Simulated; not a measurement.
# MgRh6As4, PBE: a self-consistent calculation at fixed positions

Program: an electronic-structure code (development build), plane waves with its own PAW datasets. The cell is a slab in vacuum. It was generated, and needn't be a real material.

## Input

Lengths are in Å, energies in eV and positions fractional. Keys for the starting density, mixing and convergence are left out.

```yaml
crystal:
  lattice:
    - [7.035088, 0.0, 0.0]
    - [3.63359, -6.281067, 0.0]
    - [0.0, 0.0, 16.99432203]
  atoms:
    - { symbol: Mg, position: [0.009705, 0.002735, 0.45078929] }
    - { symbol: Rh, position: [0.926812, 0.529878, 0.44523997] }
    - { symbol: Rh, position: [0.520411, 0.900765, 0.44619532] }
    - { symbol: Rh, position: [0.551703, 0.535749, 0.4484698] }
    - { symbol: Rh, position: [0.663769, 0.18536, 0.55817644] }
    - { symbol: Rh, position: [0.227891, 0.588125, 0.54956042] }
    - { symbol: Rh, position: [0.220924, 0.167931, 0.54206007] }
    - { symbol: As, position: [0.375029, 0.320667, 0.44182356] }
    - { symbol: As, position: [0.366954, 0.782413, 0.5336475] }
    - { symbol: As, position: [0.74852, 0.432393, 0.54499458] }
    - { symbol: As, position: [0.821411, 0.766286, 0.5312352] }
kpoints:
  mp_grid: { grid: [3, 3, 1], shift: [0.0, 0.0, 0.0] }
magnetization:
  spin_polarized: false
scf:
  occupations: { method: fermi_dirac }
hamiltonian:
  pseudopotentials: { kind: paw }
  xc: pbe
basis:
  ecutwfc: 420
efield:
  axis: 3
  dipole_correction: true
```

## Result

- Free energy: -59758.9287 eV per cell, -5432.6299 eV per atom (its zero depends on the PAW datasets)
- Energy extrapolated to zero smearing: -59758.7936 eV per cell
- Valence electrons: 172
- k-points at the start of the run: 5
- Spin: not polarised

Electrons near each atom are the smooth valence density's integral over a sphere (radii in Å: Mg 1.40, Rh 1.40, As 1.40). The spheres may overlap, only waves up to 11 Å⁻¹ are summed, and the values aren't ionic charges.

| Atom | Electrons |
|---|---|
| Mg 1 | 8.81 |
| Rh 2 | 16.60 |
| Rh 3 | 16.53 |
| Rh 4 | 17.09 |
| Rh 5 | 16.33 |
| Rh 6 | 16.56 |
| Rh 7 | 16.18 |
| As 8 | 14.19 |
| As 9 | 15.29 |
| As 10 | 15.14 |
| As 11 | 14.70 |

Long-wave Fourier components of the smooth valence density, as its integral over the cell times exp(-iG·r), in electrons:

| h k l | d, Å | Re | Im |
|---|---|---|---|
| 0 0 1 | 16.994 | -161 | 0.83 |
| 0 0 2 | 8.497 | 132 | -2.22 |
| 0 1 0 | 6.281 | -21.9 | 4.65 |
| 1 1 0 | 6.186 | -5.26 | -6.84 |
| 1 0 0 | 6.090 | -22.7 | 2.15 |
| 0 1 1 | 5.891 | 23.0 | -2.59 |
| 0 1 -1 | 5.891 | 17.6 | -7.79 |
| 1 1 1 | 5.813 | 1.27 | 14.2 |
| 1 1 -1 | 5.813 | 8.62 | -0.14 |
| 1 0 1 | 5.733 | 21.6 | 1.63 |
| 1 0 -1 | 5.733 | 20.2 | -5.32 |
| 0 0 3 | 5.665 | -91.3 | 4.43 |
| 0 1 2 | 5.051 | -20.4 | 2.15 |
| 0 1 -2 | 5.051 | -11.3 | 11.1 |

This state isn't known to be the ground state.
